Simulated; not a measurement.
# Ba2Cd7YCu3, PBE: a self-consistent calculation at fixed positions

Program: an electronic-structure code (development build), plane waves with its own PAW datasets. The cell is a known structure type with other elements put in, then strained and with its atoms displaced. It was generated, and needn't be a real material.

## Input

Lengths are in Å, energies in eV and positions fractional. Keys for the starting density, mixing and convergence are left out.

```yaml
crystal:
  lattice:
    - [4.366401, 0.027627, -0.035623]
    - [0.028244, 4.389322, 0.10221]
    - [-0.106505, 0.298906, 12.933708]
  atoms:
    - { symbol: Ba, position: [0.489552, 0.506656, 0.194939] }
    - { symbol: Ba, position: [0.494418, 0.493955, 0.806729] }
    - { symbol: Cd, position: [0.997711, 0.510438, 0.997487] }
    - { symbol: Cd, position: [0.987315, 0.002779, 0.165751] }
    - { symbol: Cd, position: [0.990059, 0.006958, 0.832075] }
    - { symbol: "Y", position: [0.496726, 0.49943, 0.500858] }
    - { symbol: Cd, position: [0.492929, 0.982732, 0.372489] }
    - { symbol: Cd, position: [0.508208, 0.001868, 0.627977] }
    - { symbol: Cu, position: [0.998228, 0.989436, 0.995607] }
    - { symbol: Cu, position: [0.012205, 0.990201, 0.337628] }
    - { symbol: Cu, position: [0.996305, 0.001403, 0.661885] }
    - { symbol: Cd, position: [0.995588, 0.512436, 0.376857] }
    - { symbol: Cd, position: [0.003922, 0.498383, 0.628586] }
kpoints:
  mp_grid: { grid: [4, 4, 2], shift: [0.5, 0.0, 0.5] }
magnetization:
  spin_polarized: false
scf:
  occupations: { method: fermi_dirac, width: 0.0124 }
  lower_state_search: "off"
hamiltonian:
  pseudopotentials: { kind: paw }
  xc: pbe
basis:
  ecutwfc: 420
```

## Result

- Free energy: -93390.6252 eV per cell, -7183.8942 eV per atom (its zero depends on the PAW datasets)
- Energy extrapolated to zero smearing: -93390.6239 eV per cell
- Valence electrons: 228
- k-points at the start of the run: 16
- Spin: not polarised

Electrons near each atom are the smooth valence density's integral over a sphere (radii in Å: Ba 1.40, Cd 1.40, Y 1.40, Cu 1.40). The spheres may overlap, only waves up to 11 Å⁻¹ are summed, and the values aren't ionic charges.

| Atom | Electrons |
|---|---|
| Ba 1 | 7.55 |
| Ba 2 | 7.56 |
| Cd 3 | 19.29 |
| Cd 4 | 19.28 |
| Cd 5 | 19.42 |
| Y 6 | 9.39 |
| Cd 7 | 19.41 |
| Cd 8 | 19.38 |
| Cu 9 | 19.76 |
| Cu 10 | 19.84 |
| Cu 11 | 19.83 |
| Cd 12 | 19.40 |
| Cd 13 | 19.36 |

Long-wave Fourier components of the smooth valence density, as its integral over the cell times exp(-iG·r), in electrons:

| h k l | d, Å | Re | Im |
|---|---|---|---|
| 0 0 1 | 12.922 | -20.6 | 1.46 |
| 0 0 2 | 6.461 | -2.51 | 1.31 |
| 0 1 0 | 4.386 | 47.2 | 4.75 |
| 1 0 0 | 4.366 | 79.8 | 1.28 |
| 0 0 3 | 4.307 | 63.6 | 0.60 |
| 0 1 1 | 4.213 | 7.08 | -0.68 |
| 1 0 -1 | 4.157 | 36.2 | 0.67 |
| 1 0 1 | 4.115 | 32.3 | 3.01 |
| 0 1 -1 | 4.095 | -1.14 | -0.57 |
| 0 1 2 | 3.710 | -32.5 | 2.13 |
| 1 0 -2 | 3.646 | 0.73 | -1.12 |
| 1 0 2 | 3.589 | 5.05 | 1.01 |
| 0 1 -2 | 3.553 | -24.7 | 2.01 |
| 0 0 4 | 3.231 | -52.0 | 4.00 |

This state isn't known to be the ground state.
